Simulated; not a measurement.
# Os2Ge4, PBE: a self-consistent calculation at fixed positions

Program: an electronic-structure code (development build), plane waves with its own PAW datasets. The cell is a known structure type with other elements put in, then strained and with its atoms displaced. It was generated, and needn't be a real material.

## Input

Lengths are in Å, energies in eV and positions fractional. Keys for the starting density, mixing and convergence are left out.

```yaml
crystal:
  lattice:
    - [5.123781, -0.016093, 0.106157]
    - [-0.018381, 5.635491, -0.065046]
    - [0.058796, -0.031541, 2.850131]
  atoms:
    - { symbol: Os, position: [0.984453, 0.979997, 0.075675] }
    - { symbol: Os, position: [0.542516, 0.468951, 0.504219] }
    - { symbol: Ge, position: [0.170746, 0.390806, 0.04231] }
    - { symbol: Ge, position: [0.837111, 0.597554, 0.927453] }
    - { symbol: Ge, position: [0.660847, 0.117319, 0.497684] }
    - { symbol: Ge, position: [0.382965, 0.806712, 0.447377] }
kpoints:
  mp_grid: { grid: [4, 3, 6], shift: [0.0, 0.0, 0.0] }
magnetization:
  spin_polarized: false
scf:
  occupations: { method: fermi_dirac }
  lower_state_search: "off"
hamiltonian:
  pseudopotentials: { kind: paw }
  xc: pbe
basis:
  ecutwfc: 420
```

## Result

- Free energy: -39939.6126 eV per cell, -6656.6021 eV per atom (its zero depends on the PAW datasets)
- Energy extrapolated to zero smearing: -39939.5577 eV per cell
- Valence electrons: 88
- k-points at the start of the run: 38
- Spin: not polarised

Electrons near each atom are the smooth valence density's integral over a sphere (radii in Å: Os 1.40, Ge 1.40). The spheres may overlap, only waves up to 11 Å⁻¹ are summed, and the values aren't ionic charges.

| Atom | Electrons |
|---|---|
| Os 1 | 15.42 |
| Os 2 | 16.37 |
| Ge 3 | 13.69 |
| Ge 4 | 14.48 |
| Ge 5 | 14.37 |
| Ge 6 | 13.82 |

Long-wave Fourier components of the smooth valence density, as its integral over the cell times exp(-iG·r), in electrons:

| h k l | d, Å | Re | Im |
|---|---|---|---|
| 0 1 0 | 5.634 | -6.06 | 1.61 |
| 1 0 0 | 5.120 | -2.91 | 6.61 |
| 1 -1 0 | 3.800 | 3.83 | 2.45 |
| 1 1 0 | 3.779 | 7.88 | 2.02 |
| 0 0 1 | 2.848 | -1.83 | -5.24 |
| 0 2 0 | 2.817 | 15.1 | 2.49 |
| 0 1 -1 | 2.565 | -7.54 | 5.85 |
| 2 0 0 | 2.560 | 2.27 | -1.09 |
| 1 0 1 | 2.534 | 26.1 | -4.44 |
| 0 1 1 | 2.519 | -8.88 | -6.45 |
| 1 -2 0 | 2.474 | -17.2 | 9.16 |
| 1 2 0 | 2.462 | 31.4 | 7.85 |
| 1 0 -1 | 2.446 | 38.3 | -3.32 |
| 2 -1 0 | 2.336 | 26.9 | -2.15 |

This state isn't known to be the ground state.
